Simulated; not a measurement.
# Ho2Si4Ni2, a composed functional: a self-consistent calculation at fixed positions

Program: an electronic-structure code (development build), plane waves with its own PAW datasets. The cell is a known structure type with other elements put in, at an estimated volume. It was generated, and needn't be a real material.

## Input

Lengths are in Å, energies in eV and positions fractional. Keys for the starting density, mixing and convergence are left out.

```yaml
crystal:
  lattice:
    - [3.878739, 0.0, 0.0]
    - [1.939369, -7.917283, 0.0]
    - [0.0, 0.0, -3.841254]
  atoms:
    - { symbol: Ho, position: [0.108, 0.784, 0.75] }
    - { symbol: Ho, position: [0.892, 0.216, 0.25] }
    - { symbol: Si, position: [0.2534, 0.4932, 0.25] }
    - { symbol: Si, position: [0.7466, 0.5068, 0.75] }
    - { symbol: Si, position: [0.4581, 0.0838, 0.75] }
    - { symbol: Si, position: [0.5419, 0.9162, 0.25] }
    - { symbol: Ni, position: [0.6801, 0.6398, 0.25] }
    - { symbol: Ni, position: [0.3199, 0.3602, 0.75] }
kpoints:
  mp_grid: { grid: [5, 3, 5], shift: [0.5, 0.5, 0.5] }
magnetization:
  spin_polarized: false
scf:
  occupations: { method: fermi_dirac }
hamiltonian:
  pseudopotentials: { kind: paw }
  xc: { exchange: r2scan, correlation: pbe }
basis:
  ecutwfc: 500
```

## Result

- Free energy: -36903.9828 eV per cell, -4612.9978 eV per atom (its zero depends on the PAW datasets)
- Energy extrapolated to zero smearing: -36903.6379 eV per cell
- Valence electrons: 94
- k-points at the start of the run: 38 (the crystal's symmetry wasn't imposed)
- Spin: not polarised

Electrons near each atom are the smooth valence density's integral over a sphere (radii in Å: Ho 1.40, Si 1.40, Ni 1.38). The spheres may overlap, only waves up to 11 Å⁻¹ are summed, and the values aren't ionic charges.

| Atom | Electrons |
|---|---|
| Ho 1 | 19.01 |
| Ho 2 | 19.01 |
| Si 3 | 4.08 |
| Si 4 | 4.08 |
| Si 5 | 3.83 |
| Si 6 | 3.83 |
| Ni 7 | 18.60 |
| Ni 8 | 18.60 |

Long-wave Fourier components of the smooth valence density, as its integral over the cell times exp(-iG·r), in electrons:

| h k l | d, Å | Re | Im |
|---|---|---|---|
| 0 1 0 | 7.917 | -14.6 | 0.00 |
| 0 2 0 | 3.959 | -28.8 | 0.00 |
| 1 0 0 | 3.767 | 7.82 | -0.01 |
| 1 1 0 | 3.767 | 7.82 | -0.01 |
| 0 1 1 | 3.456 | -5.02 | 0.00 |
| 0 1 -1 | 3.456 | 5.02 | 0.00 |
| 1 -1 0 | 3.126 | 13.0 | 0.00 |
| 1 2 0 | 3.126 | 13.0 | 0.00 |
| 0 2 1 | 2.757 | -34.6 | 0.00 |
| 0 2 -1 | 2.757 | 34.6 | 0.00 |
| 1 0 1 | 2.690 | 37.8 | 0.00 |
| 1 0 -1 | 2.690 | -37.8 | 0.00 |
| 1 1 1 | 2.690 | -37.8 | 0.00 |
| 1 1 -1 | 2.690 | 37.8 | 0.00 |

This state isn't known to be the ground state.
